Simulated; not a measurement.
# Y2Ga2, HSE06: a self-consistent calculation at fixed positions

Program: an electronic-structure code (development build), plane waves with its own PAW datasets. The cell is a known structure type with other elements put in, at an estimated volume. It was generated, and needn't be a real material.

## Input

Lengths are in Å, energies in eV and positions fractional. Keys for the starting density, mixing and convergence are left out.

```yaml
crystal:
  lattice:
    - [4.340354, 0.0, 0.0]
    - [2.170177, -5.360699, 0.0]
    - [0.0, 0.0, -3.915641]
  atoms:
    - { symbol: "Y", position: [0.1401, 0.7198, 0.75] }
    - { symbol: "Y", position: [0.8599, 0.2802, 0.25] }
    - { symbol: Ga, position: [0.4326, 0.1348, 0.75] }
    - { symbol: Ga, position: [0.5674, 0.8652, 0.25] }
kpoints:
  mp_grid: { grid: [3, 2, 3], shift: [0, 0, 0] }
magnetization:
  spin_polarized: false
scf:
  occupations: { method: fermi_dirac, width: 0.0126 }
hamiltonian:
  pseudopotentials: { kind: paw }
  xc: hse06
basis:
  ecutwfc: 420
```

## Result

The hybrid ran on the mesh above. Its free energy and density were then corrected to a 5×4×5 mesh, by adding the change that a PBE run showed between the two meshes.

- Free energy: -15271.8848 eV per cell, -3817.9712 eV per atom (its zero depends on the PAW datasets)
- Valence electrons: 48
- k-points at the start of the run: 8
- Spin: not polarised

Electrons near each atom are the smooth valence density's integral over a sphere (radii in Å: Y 1.40, Ga 1.40). The spheres may overlap, only waves up to 11 Å⁻¹ are summed, and the values aren't ionic charges.

| Atom | Electrons |
|---|---|
| Y 1 | 8.84 |
| Y 2 | 8.84 |
| Ga 3 | 12.33 |
| Ga 4 | 12.33 |

Long-wave Fourier components of the smooth valence density, as its integral over the cell times exp(-iG·r), in electrons:

| h k l | d, Å | Re | Im |
|---|---|---|---|
| 0 1 0 | 5.361 | 12.1 | 0.00 |
| 1 0 0 | 4.023 | -10.3 | 0.00 |
| 1 1 0 | 4.023 | -10.3 | 0.00 |
| 0 1 1 | 3.162 | 3.39 | 0.00 |
| 0 1 -1 | 3.162 | -3.39 | 0.00 |
| 1 0 1 | 2.806 | 14.6 | 0.00 |
| 1 0 -1 | 2.806 | -14.6 | 0.00 |
| 1 1 1 | 2.806 | -14.6 | 0.00 |
| 1 1 -1 | 2.806 | 14.6 | 0.00 |
| 1 2 0 | 2.759 | -13.3 | 0.00 |
| 1 -1 0 | 2.759 | -13.3 | 0.00 |
| 0 2 0 | 2.680 | -10.7 | 0.00 |
| 1 2 1 | 2.255 | -17.7 | 0.00 |
| 1 2 -1 | 2.255 | 17.7 | 0.00 |

This state isn't known to be the ground state.
